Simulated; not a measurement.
# Pb3Th, PBE +U: a self-consistent calculation at fixed positions

Program: an electronic-structure code (development build), plane waves with its own PAW datasets. The cell is strained, with displaced atoms. It was generated, and needn't be a real material.

## Input

Lengths are in Å, energies in eV and positions fractional. Keys for the starting density, mixing and convergence are left out.

```yaml
crystal:
  lattice:
    - [4.893954, 0.095536, 0.079949]
    - [0.095536, 4.871711, 0.045403]
    - [0.079949, 0.045403, 4.966199]
  atoms:
    - { symbol: Pb, position: [0.968902, 0.483554, 0.52011] }
    - { symbol: Pb, position: [0.527533, 0.968994, 0.530833] }
    - { symbol: Pb, position: [0.52986, 0.491389, 0.020317] }
    - { symbol: Th, position: [0.038112, 0.999084, 0.96943] }
kpoints:
  mp_grid: { grid: [4, 4, 4], shift: [0.5, 0.0, 0.0] }
magnetization:
  spin_polarized: false
scf:
  occupations: { method: gaussian, width: 0.0175 }
  lower_state_search: "off"
hamiltonian:
  pseudopotentials: { kind: paw }
  xc: pbe
  hubbard:
    projectors: all-electron-ortho-atomic
    sites: [{ species: Th, l: f, u_eff: 1.7 }]
basis:
  ecutwfc: 420
```

## Result

- Free energy: -48952.9439 eV per cell, -12238.2360 eV per atom (its zero depends on the PAW datasets)
- Energy extrapolated to zero smearing: -48952.9436 eV per cell
- Valence electrons: 54
- k-points at the start of the run: 32
- Spin: not polarised

Electrons near each atom are the smooth valence density's integral over a sphere (radii in Å: Pb 1.40, Th 1.40). The spheres may overlap, only waves up to 11 Å⁻¹ are summed, and the values aren't ionic charges.

| Atom | Electrons |
|---|---|
| Pb 1 | 12.10 |
| Pb 2 | 12.11 |
| Pb 3 | 12.09 |
| Th 4 | 8.47 |

Eigenvalues of the Hubbard occupation matrices (for one spin):

- Th 4 5f: 0.02 0.02 0.02 0.03 0.05 0.05 0.07

Long-wave Fourier components of the smooth valence density, as its integral over the cell times exp(-iG·r), in electrons:

| h k l | d, Å | Re | Im |
|---|---|---|---|
| 0 0 1 | 4.964 | -3.21 | 3.54 |
| 1 0 0 | 4.889 | -3.39 | 4.17 |
| 0 1 0 | 4.868 | -3.43 | 0.42 |
| 1 0 1 | 3.540 | -3.88 | -1.20 |
| 1 1 0 | 3.518 | -3.60 | -5.05 |
| 0 1 1 | 3.506 | -3.84 | 1.44 |
| 0 1 -1 | 3.446 | -3.34 | -3.78 |
| 1 0 -1 | 3.429 | -3.83 | -4.01 |
| 1 -1 0 | 3.385 | -3.64 | -0.85 |
| 1 1 1 | 2.920 | 24.9 | -2.00 |
| 1 1 -1 | 2.824 | 23.1 | 2.96 |
| 1 -1 1 | 2.810 | 22.5 | -6.60 |
| 1 -1 -1 | 2.784 | 23.1 | -1.83 |
| 0 0 2 | 2.482 | 19.2 | -4.33 |

This state isn't known to be the ground state.
